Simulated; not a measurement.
# SrPt3Al2, RPBE: a self-consistent calculation at fixed positions

Program: an electronic-structure code (development build), plane waves with its own PAW datasets. The cell is a known structure type with other elements put in, at an estimated volume, with no exact symmetry. It was generated, and needn't be a real material.

## Input

Lengths are in Å, energies in eV and positions fractional. Keys for the starting density, mixing and convergence are left out.

```yaml
crystal:
  lattice:
    - [5.79214652, 0.00566541, 0.03886749]
    - [-2.89116636, 4.9135538, -0.06412563]
    - [0.02672533, -0.03548459, 3.92337215]
  atoms:
    - { symbol: Sr, position: [0.020403, 0.968205, 0.05455] }
    - { symbol: Pt, position: [0.489876, 0.019462, 0.468264] }
    - { symbol: Pt, position: [0.537765, 0.522158, 0.517759] }
    - { symbol: Pt, position: [0.005227, 0.449774, 0.567258] }
    - { symbol: Al, position: [0.709497, 0.384377, 0.062781] }
    - { symbol: Al, position: [0.280785, 0.655919, 0.025206] }
kpoints:
  mp_grid: { grid: [4, 4, 5], shift: [0.0, 0.5, 0.5] }
magnetization:
  spin_polarized: false
scf:
  occupations: { method: methfessel_paxton, width: 0.0585 }
  lower_state_search: "off"
hamiltonian:
  pseudopotentials: { kind: paw }
  xc: rpbe
basis:
  ecutwfc: 420
```

## Result

- Free energy: -42246.5558 eV per cell, -7041.0926 eV per atom (its zero depends on the PAW datasets)
- Energy extrapolated to zero smearing: -42246.5555 eV per cell
- Valence electrons: 70
- k-points at the start of the run: 40
- Spin: not polarised

Electrons near each atom are the smooth valence density's integral over a sphere (radii in Å: Sr 1.40, Pt 1.40, Al 1.40). The spheres may overlap, only waves up to 11 Å⁻¹ are summed, and the values aren't ionic charges.

| Atom | Electrons |
|---|---|
| Sr 1 | 8.12 |
| Pt 2 | 17.08 |
| Pt 3 | 17.06 |
| Pt 4 | 17.22 |
| Al 5 | 2.71 |
| Al 6 | 2.57 |

Long-wave Fourier components of the smooth valence density, as its integral over the cell times exp(-iG·r), in electrons:

| h k l | d, Å | Re | Im |
|---|---|---|---|
| 1 0 0 | 4.995 | -8.05 | 1.12 |
| 1 -1 0 | 4.986 | -8.94 | -1.77 |
| 0 1 0 | 4.916 | -9.17 | -2.65 |
| 0 0 1 | 3.923 | -30.4 | 1.57 |
| 1 -1 1 | 3.115 | 10.3 | -4.13 |
| 0 1 -1 | 3.094 | 12.3 | 13.2 |
| 1 0 1 | 3.089 | 15.4 | 2.00 |
| 1 0 -1 | 3.081 | 16.1 | -6.36 |
| 1 -1 -1 | 3.052 | 15.3 | 0.39 |
| 0 1 1 | 3.039 | 14.5 | -5.20 |
| 2 -1 0 | 2.896 | -4.88 | 8.29 |
| 1 1 0 | 2.855 | -5.81 | -5.85 |
| 1 -2 0 | 2.850 | -7.65 | -11.8 |
| 2 0 0 | 2.498 | 28.7 | -4.50 |

This state isn't known to be the ground state.
